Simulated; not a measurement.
# CsCl, r2SCAN: a self-consistent calculation at fixed positions

Program: an electronic-structure code (development build), plane waves with its own PAW datasets. The cell is a known structure type with other elements put in, then strained and with its atoms displaced. It was generated, and needn't be a real material.

## Input

Lengths are in Å, energies in eV and positions fractional. Keys for the starting density, mixing and convergence are left out.

```yaml
crystal:
  lattice:
    - [0.21546, 3.406951, 3.423327]
    - [3.448677, 0.187947, 3.45084]
    - [3.491909, 3.477696, 0.144715]
  atoms:
    - { symbol: Cs, position: [0.899798, 0.163336, 0.018833] }
    - { symbol: Cl, position: [0.427042, 0.447921, 0.543858] }
kpoints:
  mp_grid: { grid: [5, 5, 5], shift: [0.0, 0.5, 0.5] }
magnetization:
  spin_polarized: false
scf:
  occupations: { method: fermi_dirac, width: 0.0115 }
  lower_state_search: "off"
hamiltonian:
  pseudopotentials: { kind: paw }
  xc: r2scan
basis:
  ecutwfc: 500
```

## Result

- Free energy: -6772.9108 eV per cell, -3386.4554 eV per atom (its zero depends on the PAW datasets)
- Energy extrapolated to zero smearing: -6772.9108 eV per cell
- Valence electrons: 16
- k-points at the start of the run: 63
- Spin: not polarised

Electrons near each atom are the smooth valence density's integral over a sphere (radii in Å: Cs 1.40, Cl 1.28). The spheres may overlap, only waves up to 11 Å⁻¹ are summed, and the values aren't ionic charges.

| Atom | Electrons |
|---|---|
| Cs 1 | 6.77 |
| Cl 2 | 6.32 |

Long-wave Fourier components of the smooth valence density, as its integral over the cell times exp(-iG·r), in electrons:

| h k l | d, Å | Re | Im |
|---|---|---|---|
| 1 1 1 | 4.089 | -0.17 | -4.79 |
| 0 0 1 | 3.862 | -0.13 | 0.77 |
| 0 1 0 | 3.795 | -2.13 | -5.29 |
| 1 0 0 | 3.754 | -0.66 | 0.50 |
| 1 1 0 | 3.360 | 6.38 | 1.54 |
| 0 1 1 | 3.352 | 5.70 | -3.14 |
| 1 0 1 | 3.340 | 7.28 | 2.57 |
| 1 1 2 | 2.461 | 3.83 | -0.45 |
| 1 2 1 | 2.434 | 1.68 | 0.11 |
| 2 1 1 | 2.408 | 2.93 | 2.15 |
| 0 1 -1 | 2.332 | 2.67 | 0.12 |
| 1 0 -1 | 2.317 | 2.61 | 2.38 |
| 1 -1 0 | 2.281 | 1.94 | 1.56 |
| 1 2 2 | 2.100 | -1.41 | -1.76 |

This state isn't known to be the ground state.
